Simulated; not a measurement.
# O2Pa2Br6, PBE: a self-consistent calculation at fixed positions

Program: an electronic-structure code (development build), plane waves with its own PAW datasets. The cell is strained, with displaced atoms. It was generated, and needn't be a real material.

## Input

Lengths are in Å, energies in eV and positions fractional. Keys for the starting density, mixing and convergence are left out.

```yaml
crystal:
  lattice:
    - [0.01135, 3.908496, -0.013279]
    - [8.444957, -1.929456, -0.010257]
    - [3.762226, 0.040313, -8.573007]
  atoms:
    - { symbol: O, position: [0.748455, 0.455903, 0.575252] }
    - { symbol: O, position: [0.280848, 0.529473, 0.426429] }
    - { symbol: Pa, position: [0.215397, 0.385514, 0.683906] }
    - { symbol: Pa, position: [0.797764, 0.606393, 0.313867] }
    - { symbol: Br, position: [0.314062, 0.665715, 0.74142] }
    - { symbol: Br, position: [0.702232, 0.343668, 0.242236] }
    - { symbol: Br, position: [0.565434, 0.229314, 0.942588] }
    - { symbol: Br, position: [0.41182, 0.778737, 0.05201] }
    - { symbol: Br, position: [0.048635, 0.09752, 0.65146] }
    - { symbol: Br, position: [0.967126, 0.927181, 0.353738] }
kpoints:
  mp_grid: { grid: [5, 3, 2], shift: [0.0, 0.5, 0.5] }
magnetization:
  spin_polarized: false
scf:
  occupations: { method: fermi_dirac }
  lower_state_search: "off"
hamiltonian:
  pseudopotentials: { kind: paw }
  xc: pbe
basis:
  ecutwfc: 420
```

## Result

- Free energy: -45144.5854 eV per cell, -4514.4585 eV per atom (its zero depends on the PAW datasets)
- Energy extrapolated to zero smearing: -45144.5842 eV per cell
- Valence electrons: 80
- k-points at the start of the run: 15
- Spin: not polarised

Electrons near each atom are the smooth valence density's integral over a sphere (radii in Å: O 0.95, Pa 1.40, Br 1.40). The spheres may overlap, only waves up to 11 Å⁻¹ are summed, and the values aren't ionic charges.

| Atom | Electrons |
|---|---|
| O 1 | 5.81 |
| O 2 | 5.81 |
| Pa 3 | 9.90 |
| Pa 4 | 9.80 |
| Br 5 | 6.11 |
| Br 6 | 6.14 |
| Br 7 | 6.09 |
| Br 8 | 6.05 |
| Br 9 | 6.14 |
| Br 10 | 6.02 |

Long-wave Fourier components of the smooth valence density, as its integral over the cell times exp(-iG·r), in electrons:

| h k l | d, Å | Re | Im |
|---|---|---|---|
| 0 0 1 | 8.565 | -14.9 | 0.33 |
| 0 1 0 | 7.731 | -21.8 | -1.58 |
| 0 1 1 | 7.419 | 24.3 | 0.82 |
| 0 1 -1 | 4.848 | 0.86 | 0.39 |
| 0 1 2 | 4.619 | -1.92 | 1.03 |
| 0 0 2 | 4.283 | -8.75 | -0.82 |
| 0 2 1 | 4.220 | -19.6 | -2.37 |
| 0 2 0 | 3.866 | 4.09 | 0.99 |
| 1 0 0 | 3.792 | 0.18 | -0.84 |
| 1 -1 0 | 3.787 | 2.31 | -0.31 |
| 0 2 2 | 3.709 | 7.75 | 2.91 |
| 1 0 1 | 3.611 | 3.03 | -0.48 |
| 1 -1 -1 | 3.588 | 1.95 | -1.25 |
| 1 -1 1 | 3.351 | -18.5 | -0.53 |

This state isn't known to be the ground state.
